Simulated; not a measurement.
# Hf2W4Se8Br2, r2SCAN: a self-consistent calculation at fixed positions

Program: an electronic-structure code (development build), plane waves with its own PAW datasets. The cell is a known structure type with other elements put in, at an estimated volume. It was generated, and needn't be a real material.

## Input

Lengths are in Å, energies in eV and positions fractional. Keys for the starting density, mixing and convergence are left out.

```yaml
crystal:
  lattice:
    - [0.0, 3.834618, 0.0]
    - [9.95161, -1.917309, 0.0]
    - [-4.556354, 1.917309, -10.087461]
  atoms:
    - { symbol: Hf, position: [0.33726, 0.11451, 0.43999] }
    - { symbol: Hf, position: [0.66274, 0.88549, 0.56001] }
    - { symbol: W, position: [0.04708, 0.31675, 0.22259] }
    - { symbol: W, position: [0.95292, 0.68325, 0.77741] }
    - { symbol: W, position: [0.29768, 0.68734, 0.09198] }
    - { symbol: W, position: [0.70232, 0.31266, 0.90802] }
    - { symbol: Se, position: [0.21209, 0.07956, 0.65538] }
    - { symbol: Se, position: [0.78791, 0.92044, 0.34462] }
    - { symbol: Se, position: [0.67978, 0.50055, 0.14099] }
    - { symbol: Se, position: [0.32022, 0.49945, 0.85901] }
    - { symbol: Se, position: [0.46155, 0.1378, 0.2147] }
    - { symbol: Se, position: [0.53845, 0.8622, 0.7853] }
    - { symbol: Se, position: [0.0972, 0.17155, 0.97715] }
    - { symbol: Se, position: [0.9028, 0.82845, 0.02285] }
    - { symbol: Br, position: [0.89565, 0.3259, 0.5346] }
    - { symbol: Br, position: [0.10435, 0.6741, 0.4654] }
kpoints:
  mp_grid: { grid: [5, 2, 2], shift: [0.5, 0.0, 0.0] }
magnetization:
  spin_polarized: false
scf:
  occupations: { method: fermi_dirac }
  lower_state_search: "off"
hamiltonian:
  pseudopotentials: { kind: paw }
  xc: r2scan
basis:
  ecutwfc: 500
```

## Result

- Free energy: -122465.0938 eV per cell, -7654.0684 eV per atom (its zero depends on the PAW datasets)
- Energy extrapolated to zero smearing: -122464.7569 eV per cell
- Valence electrons: 250
- k-points at the start of the run: 12
- Spin: not polarised

Electrons near each atom are the smooth valence density's integral over a sphere (radii in Å: Hf 1.40, W 1.40, Se 1.40, Br 1.40). The spheres may overlap, only waves up to 11 Å⁻¹ are summed, and the values aren't ionic charges.

| Atom | Electrons |
|---|---|
| Hf 1 | 24.01 |
| Hf 2 | 24.01 |
| W 3 | 12.13 |
| W 4 | 12.13 |
| W 5 | 12.10 |
| W 6 | 12.10 |
| Se 7 | 15.29 |
| Se 8 | 15.29 |
| Se 9 | 15.09 |
| Se 10 | 15.09 |
| Se 11 | 15.18 |
| Se 12 | 15.18 |
| Se 13 | 15.11 |
| Se 14 | 15.11 |
| Br 15 | 6.16 |
| Br 16 | 6.16 |

Long-wave Fourier components of the smooth valence density, as its integral over the cell times exp(-iG·r), in electrons:

| h k l | d, Å | Re | Im |
|---|---|---|---|
| 0 0 1 | 10.088 | 7.16 | 0.00 |
| 0 1 0 | 9.069 | 41.3 | 0.00 |
| 0 1 -1 | 8.775 | -28.0 | 0.00 |
| 0 1 1 | 5.681 | -74.5 | 0.00 |
| 0 1 -2 | 5.466 | 4.38 | 0.00 |
| 0 0 2 | 5.044 | 15.5 | 0.00 |
| 0 2 -1 | 4.971 | -7.16 | 0.00 |
| 0 2 0 | 4.535 | -6.01 | 0.00 |
| 0 2 -2 | 4.388 | -12.5 | 0.00 |
| 0 1 2 | 3.794 | 27.4 | 0.00 |
| 1 0 0 | 3.746 | -10.9 | 0.00 |
| 1 -1 1 | 3.746 | -10.9 | 0.00 |
| 0 1 -3 | 3.686 | 0.82 | 0.00 |
| 1 0 1 | 3.633 | 21.8 | 0.00 |

This state isn't known to be the ground state.
